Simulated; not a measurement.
# SnSe4Cu2Hg, r2SCAN: a self-consistent calculation at fixed positions

Program: an electronic-structure code (development build), plane waves with its own PAW datasets. The cell is a known structure type with other elements put in, then strained and with its atoms displaced. It was generated, and needn't be a real material.

## Input

Lengths are in Å, energies in eV and positions fractional. Keys for the starting density, mixing and convergence are left out.

```yaml
crystal:
  lattice:
    - [-0.011958, 5.910805, -0.020626]
    - [5.948876, -0.011958, -0.063699]
    - [3.031942, 2.969979, -5.78511]
  atoms:
    - { symbol: Sn, position: [0.482597, 0.51056, 0.029104] }
    - { symbol: Se, position: [0.622979, 0.614787, 0.224994] }
    - { symbol: Se, position: [0.337215, 0.849311, 0.805492] }
    - { symbol: Se, position: [0.089508, 0.123852, 0.234281] }
    - { symbol: Se, position: [0.886074, 0.352972, 0.746445] }
    - { symbol: Cu, position: [0.792473, 0.233476, 0.481711] }
    - { symbol: Cu, position: [0.228727, 0.740225, 0.5115] }
    - { symbol: Hg, position: [0.002714, 0.990611, 0.02317] }
kpoints:
  mp_grid: { grid: [4, 4, 3], shift: [0.5, 0.5, 0.0] }
magnetization:
  spin_polarized: false
scf:
  occupations: { method: fermi_dirac }
  lower_state_search: "off"
hamiltonian:
  pseudopotentials: { kind: paw }
  xc: r2scan
basis:
  ecutwfc: 500
```

## Result

- Free energy: -55039.9854 eV per cell, -6879.9982 eV per atom (its zero depends on the PAW datasets)
- Energy extrapolated to zero smearing: -55039.9787 eV per cell
- Valence electrons: 136
- k-points at the start of the run: 24
- Spin: not polarised

Electrons near each atom are the smooth valence density's integral over a sphere (radii in Å: Sn 1.40, Se 1.40, Cu 1.40, Hg 1.40). The spheres may overlap, only waves up to 11 Å⁻¹ are summed, and the values aren't ionic charges.

| Atom | Electrons |
|---|---|
| Sn 1 | 12.50 |
| Se 2 | 15.37 |
| Se 3 | 15.28 |
| Se 4 | 15.48 |
| Se 5 | 15.08 |
| Cu 6 | 18.40 |
| Cu 7 | 18.20 |
| Hg 8 | 19.04 |

Long-wave Fourier components of the smooth valence density, as the integral over the cell of the density times exp(-iG·r), in electrons:

| h k l | d, Å | Re | Im |
|---|---|---|---|
| 0 0 1 | 5.742 | 1.85 | -5.90 |
| 0 1 1 | 5.329 | 4.11 | 5.21 |
| 1 0 1 | 5.271 | 2.83 | -3.39 |
| 1 0 0 | 5.240 | 17.6 | -2.42 |
| 0 1 0 | 5.235 | 5.47 | 1.40 |
| 1 -1 0 | 4.201 | -6.44 | 9.17 |
| 1 1 1 | 4.184 | -6.46 | -9.62 |
| 1 1 2 | 3.415 | 45.1 | 40.2 |
| 1 -1 -1 | 3.407 | 49.7 | 44.5 |
| 1 -1 1 | 3.374 | 51.7 | -52.5 |
| 1 1 0 | 3.349 | 61.3 | -43.9 |
| 0 1 2 | 3.251 | 7.70 | 9.71 |
| 1 0 2 | 3.224 | 6.91 | -7.02 |
| 1 0 -1 | 3.203 | -9.87 | -4.28 |

This state isn't known to be the ground state.
